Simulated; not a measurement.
# Bi3Ba2, a composed functional: a self-consistent calculation at fixed positions

Program: an electronic-structure code (development build), plane waves with its own PAW datasets. The cell matches entry 4311686 of the Crystallography Open Database, at 0.983 times its volume per atom.

## Input

Lengths are in Å, energies in eV and positions fractional. Keys for the starting density, mixing and convergence are left out.

```yaml
crystal:
  lattice:
    - [-2.395134, 3.971014, 4.961655]
    - [4.790269, 0.0, 0.0]
    - [2.395134, 3.971014, -4.961655]
  atoms:
    - { symbol: Bi, position: [0.0, 0.0, 0.0] }
    - { symbol: Bi, position: [0.7032, 0.5, 0.7032] }
    - { symbol: Bi, position: [0.2968, 0.5, 0.2968] }
    - { symbol: Ba, position: [0.7245, 0.2245, 0.2755] }
    - { symbol: Ba, position: [0.2755, 0.7755, 0.7245] }
kpoints:
  mp_grid: { grid: [3, 4, 3], shift: [0.0, 0.5, 0.0] }
magnetization:
  spin_polarized: false
scf:
  occupations: { method: fermi_dirac }
  lower_state_search: "off"
hamiltonian:
  pseudopotentials: { kind: paw }
  xc:
    exchange: { pbe: { weight: 1.0, kappa: 0.888, mu: 0.1382 } }
    correlation: pbesol
basis:
  ecutwfc: 420
```

## Result

- Free energy: -48572.4478 eV per cell, -9714.4896 eV per atom (its zero depends on the PAW datasets)
- Energy extrapolated to zero smearing: -48572.4086 eV per cell
- Valence electrons: 65
- k-points at the start of the run: 12
- Spin: not polarised

Electrons near each atom are the smooth valence density's integral over a sphere (radii in Å: Bi 1.40, Ba 1.40). The spheres may overlap, only waves up to 11 Å⁻¹ are summed, and the values aren't ionic charges.

| Atom | Electrons |
|---|---|
| Bi 1 | 12.82 |
| Bi 2 | 12.91 |
| Bi 3 | 12.91 |
| Ba 4 | 7.37 |
| Ba 5 | 7.37 |

Long-wave Fourier components of the smooth valence density, as its integral over the cell times exp(-iG·r), in electrons:

| h k l | d, Å | Re | Im |
|---|---|---|---|
| 0 0 1 | 6.201 | 2.95 | 0.00 |
| 1 0 0 | 6.201 | 2.95 | 0.00 |
| 1 0 -1 | 4.962 | 22.6 | 0.00 |
| 1 -1 -1 | 4.314 | -9.03 | 0.00 |
| 0 1 0 | 4.314 | -9.03 | 0.00 |
| 0 1 1 | 4.102 | 5.86 | 0.00 |
| 1 -1 0 | 4.102 | 5.86 | 0.00 |
| 1 0 1 | 3.971 | 3.45 | 0.00 |
| 1 -1 -2 | 3.161 | 20.2 | 0.00 |
| 0 1 -1 | 3.161 | 20.2 | 0.00 |
| 1 1 0 | 3.161 | 20.2 | 0.00 |
| 2 -1 -1 | 3.161 | 20.2 | 0.00 |
| 0 0 2 | 3.100 | -12.4 | 0.00 |
| 2 0 0 | 3.100 | -12.4 | 0.00 |

This state isn't known to be the ground state.
